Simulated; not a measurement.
# CoF3K, PBE +U: a self-consistent calculation at fixed positions

Program: an electronic-structure code (development build), plane waves with its own PAW datasets. The cell is a known structure type with other elements put in, at an estimated volume. It was generated, and needn't be a real material.

## Input

Lengths are in Å, energies in eV and positions fractional. Keys for the starting density, mixing and convergence are left out.

```yaml
crystal:
  lattice:
    - [4.08216473, 0.0, 0.0]
    - [0.0, 4.08216473, 0.0]
    - [0.0, 0.0, 4.08216473]
  atoms:
    - { symbol: Co, position: [0.0, 0.0, 0.0], spin: 3.0 }
    - { symbol: F, position: [0.5, 0.0, 0.0] }
    - { symbol: F, position: [0.0, 0.5, 0.0] }
    - { symbol: F, position: [0.0, 0.0, 0.5] }
    - { symbol: K, position: [0.5, 0.5, 0.5] }
kpoints:
  mp_grid: { grid: [5, 5, 5], shift: [0.0, 0.0, 0.0] }
magnetization:
  spin_polarized: true
scf:
  occupations: { method: fermi_dirac }
hamiltonian:
  pseudopotentials: { kind: paw }
  xc: pbe
  hubbard:
    projectors: all-electron-ortho-atomic
    sites: [{ species: Co, l: d, u_eff: 4.28 }]
basis:
  ecutwfc: 420
```

## Result

- Free energy: -9091.0599 eV per cell, -1818.2120 eV per atom (its zero depends on the PAW datasets)
- Energy extrapolated to zero smearing: -9091.0599 eV per cell
- Valence electrons: 47
- k-points at the start of the run: 63 (the crystal's symmetry wasn't imposed)
- Spin: collinear
- Total spin moment of the cell: about 3.0 μB

Electrons near each atom are the smooth valence density's integral over a sphere (radii in Å: Co 1.39, F 0.96, K 1.40). The spheres may overlap, only waves up to 11 Å⁻¹ are summed, and the values aren't ionic charges. The spin moments are the program's own, from other spheres that don't overlap.

| Atom | Electrons | Spin moment, μB |
|---|---|---|
| Co 1 | 16.43 | 2.63 |
| F 2 | 6.73 | 0.05 |
| F 3 | 6.73 | 0.05 |
| F 4 | 6.73 | 0.05 |
| K 5 | 7.82 | 0.00 |

Eigenvalues of the Hubbard occupation matrices (spin up; spin down):

- Co 1 3d: 1.00 1.00 1.00 1.00 1.00; 0.03 0.09 0.09 1.00 1.00

Long-wave Fourier components of the smooth valence density, as its integral over the cell times exp(-iG·r), in electrons:

| h k l | d, Å | Re | Im |
|---|---|---|---|
| 0 0 1 | 4.082 | 13.9 | 0.00 |
| 0 1 0 | 4.082 | 13.9 | 0.00 |
| 1 0 0 | 4.082 | 13.9 | 0.00 |
| 0 1 1 | 2.886 | 11.7 | 0.00 |
| 0 1 -1 | 2.886 | 11.6 | 0.00 |
| 1 0 1 | 2.886 | 11.7 | 0.00 |
| 1 0 -1 | 2.886 | 11.6 | 0.00 |
| 1 1 0 | 2.886 | 11.7 | 0.00 |
| 1 -1 0 | 2.886 | 11.6 | 0.00 |
| 1 1 1 | 2.357 | -7.03 | 0.00 |
| 1 1 -1 | 2.357 | -7.06 | 0.00 |
| 1 -1 1 | 2.357 | -7.06 | 0.00 |
| 1 -1 -1 | 2.357 | -7.06 | 0.00 |
| 0 0 2 | 2.041 | 25.1 | 0.00 |

This state isn't known to be the ground state.
